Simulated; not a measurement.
# Cl2O2Sc2, r2SCAN: a self-consistent calculation at fixed positions

Program: an electronic-structure code (development build), plane waves with its own PAW datasets. The cell is a known structure type with other elements put in, at an estimated volume, with no exact symmetry. It was generated, and needn't be a real material.

## Input

Lengths are in Å, energies in eV and positions fractional. Keys for the starting density, mixing and convergence are left out.

```yaml
crystal:
  lattice:
    - [3.50323203, -0.03311128, 0.03044096]
    - [-0.03687713, 3.83668594, -0.08744398]
    - [0.07459167, -0.19238957, 8.62376605]
  atoms:
    - { symbol: Cl, position: [0.225892, 0.224443, 0.173051] }
    - { symbol: Cl, position: [0.753658, 0.733825, 0.828313] }
    - { symbol: O, position: [0.756801, 0.756652, 0.460233] }
    - { symbol: O, position: [0.209159, 0.254881, 0.525085] }
    - { symbol: Sc, position: [0.751541, 0.270279, 0.402291] }
    - { symbol: Sc, position: [0.253694, 0.786948, 0.610203] }
kpoints:
  mp_grid: { grid: [5, 5, 2], shift: [0.5, 0.0, 0.0] }
magnetization:
  spin_polarized: false
scf:
  occupations: { method: fermi_dirac, width: 0.1488 }
  lower_state_search: "off"
hamiltonian:
  pseudopotentials: { kind: paw }
  xc: r2scan
basis:
  ecutwfc: 500
```

## Result

- Free energy: -7599.1443 eV per cell, -1266.5240 eV per atom (its zero depends on the PAW datasets)
- Energy extrapolated to zero smearing: -7599.1443 eV per cell
- Valence electrons: 48
- k-points at the start of the run: 26
- Spin: not polarised

Electrons near each atom are the smooth valence density's integral over a sphere (radii in Å: Cl 1.28, O 0.95, Sc 1.40). The spheres may overlap, only waves up to 11 Å⁻¹ are summed, and the values aren't ionic charges.

| Atom | Electrons |
|---|---|
| Cl 1 | 6.22 |
| Cl 2 | 6.22 |
| O 3 | 5.84 |
| O 4 | 5.86 |
| Sc 5 | 10.24 |
| Sc 6 | 9.83 |

Long-wave Fourier components of the smooth valence density, as its integral over the cell times exp(-iG·r), in electrons:

| h k l | d, Å | Re | Im |
|---|---|---|---|
| 0 0 1 | 8.616 | -21.1 | -0.02 |
| 0 0 2 | 4.308 | 8.19 | 0.60 |
| 0 1 0 | 3.833 | 1.06 | -0.12 |
| 0 1 -1 | 3.562 | 13.6 | 0.11 |
| 1 0 0 | 3.502 | 2.16 | 0.23 |
| 0 1 1 | 3.445 | -14.1 | 1.01 |
| 1 0 1 | 3.264 | 1.95 | -0.81 |
| 1 0 -1 | 3.226 | -4.03 | 0.07 |
| 0 1 -2 | 2.930 | -2.73 | 1.40 |
| 0 0 3 | 2.872 | -9.31 | -1.48 |
| 0 1 2 | 2.802 | 2.66 | -3.80 |
| 1 0 2 | 2.740 | -18.6 | 0.31 |
| 1 0 -2 | 2.696 | 19.9 | 1.09 |
| 1 -1 0 | 2.610 | 2.75 | -0.96 |

This state isn't known to be the ground state.
